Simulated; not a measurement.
# Pd3H2SnGaCa, r2SCAN: a self-consistent calculation at fixed positions

Program: an electronic-structure code (development build), plane waves with its own PAW datasets. The cell is a stack of two films. It was generated, and needn't be a real material.

## Input

Lengths are in Å, energies in eV and positions fractional. Keys for the starting density, mixing and convergence are left out.

```yaml
crystal:
  lattice:
    - [4.035517, -0.003618, -0.00116]
    - [-0.004557, 5.057799, -0.001298]
    - [-0.002069, -0.001839, 7.160139]
  atoms:
    - { symbol: Pd, position: [0.505829, 0.776226, 0.088524] }
    - { symbol: Pd, position: [0.508041, 0.28, 0.076564] }
    - { symbol: Pd, position: [0.012305, 0.524428, 0.241713] }
    - { symbol: H, position: [0.028475, 0.036376, 0.236069] }
    - { symbol: H, position: [0.379089, 0.03574, 0.865061] }
    - { symbol: Sn, position: [0.894402, 0.542994, 0.689251] }
    - { symbol: Ga, position: [0.374721, 0.691588, 0.868248] }
    - { symbol: Ca, position: [0.368654, 0.029812, 0.480975] }
kpoints:
  mp_grid: { grid: [5, 4, 3], shift: [0.0, 0.0, 0.0] }
magnetization:
  spin_polarized: false
scf:
  occupations: { method: fermi_dirac }
  lower_state_search: "off"
hamiltonian:
  pseudopotentials: { kind: paw }
  xc: r2scan
basis:
  ecutwfc: 500
```

## Result

- Free energy: -32632.4222 eV per cell, -4079.0528 eV per atom (its zero depends on the PAW datasets)
- Energy extrapolated to zero smearing: -32632.3455 eV per cell
- Valence electrons: 93
- k-points at the start of the run: 31
- Spin: not polarised

Electrons near each atom are the smooth valence density's integral over a sphere (radii in Å: Pd 1.40, H 0.66, Sn 1.40, Ga 1.40, Ca 1.40). The spheres may overlap, only waves up to 11 Å⁻¹ are summed, and the values aren't ionic charges.

| Atom | Electrons |
|---|---|
| Pd 1 | 18.59 |
| Pd 2 | 17.37 |
| Pd 3 | 17.21 |
| H 4 | 0.53 |
| H 5 | 0.63 |
| Sn 6 | 12.31 |
| Ga 7 | 14.85 |
| Ca 8 | 8.33 |

Long-wave Fourier components of the smooth valence density, as its integral over the cell times exp(-iG·r), in electrons:

| h k l | d, Å | Re | Im |
|---|---|---|---|
| 0 0 1 | 7.160 | 25.3 | -13.9 |
| 0 1 0 | 5.058 | -21.2 | 14.0 |
| 0 1 -1 | 4.132 | 0.76 | 5.28 |
| 0 1 1 | 4.130 | -13.0 | 7.54 |
| 1 0 0 | 4.035 | -17.8 | -6.79 |
| 0 0 2 | 3.580 | -2.05 | -18.4 |
| 1 0 -1 | 3.517 | -24.5 | -2.61 |
| 1 0 1 | 3.515 | -26.4 | -0.82 |
| 1 -1 0 | 3.157 | -23.5 | -4.63 |
| 1 1 0 | 3.152 | -15.1 | -8.49 |
| 0 1 -2 | 2.923 | 26.4 | -11.4 |
| 0 1 2 | 2.921 | 15.6 | -0.96 |
| 1 -1 -1 | 2.889 | 1.98 | 7.96 |
| 1 -1 1 | 2.889 | 1.13 | 15.3 |

This state isn't known to be the ground state.
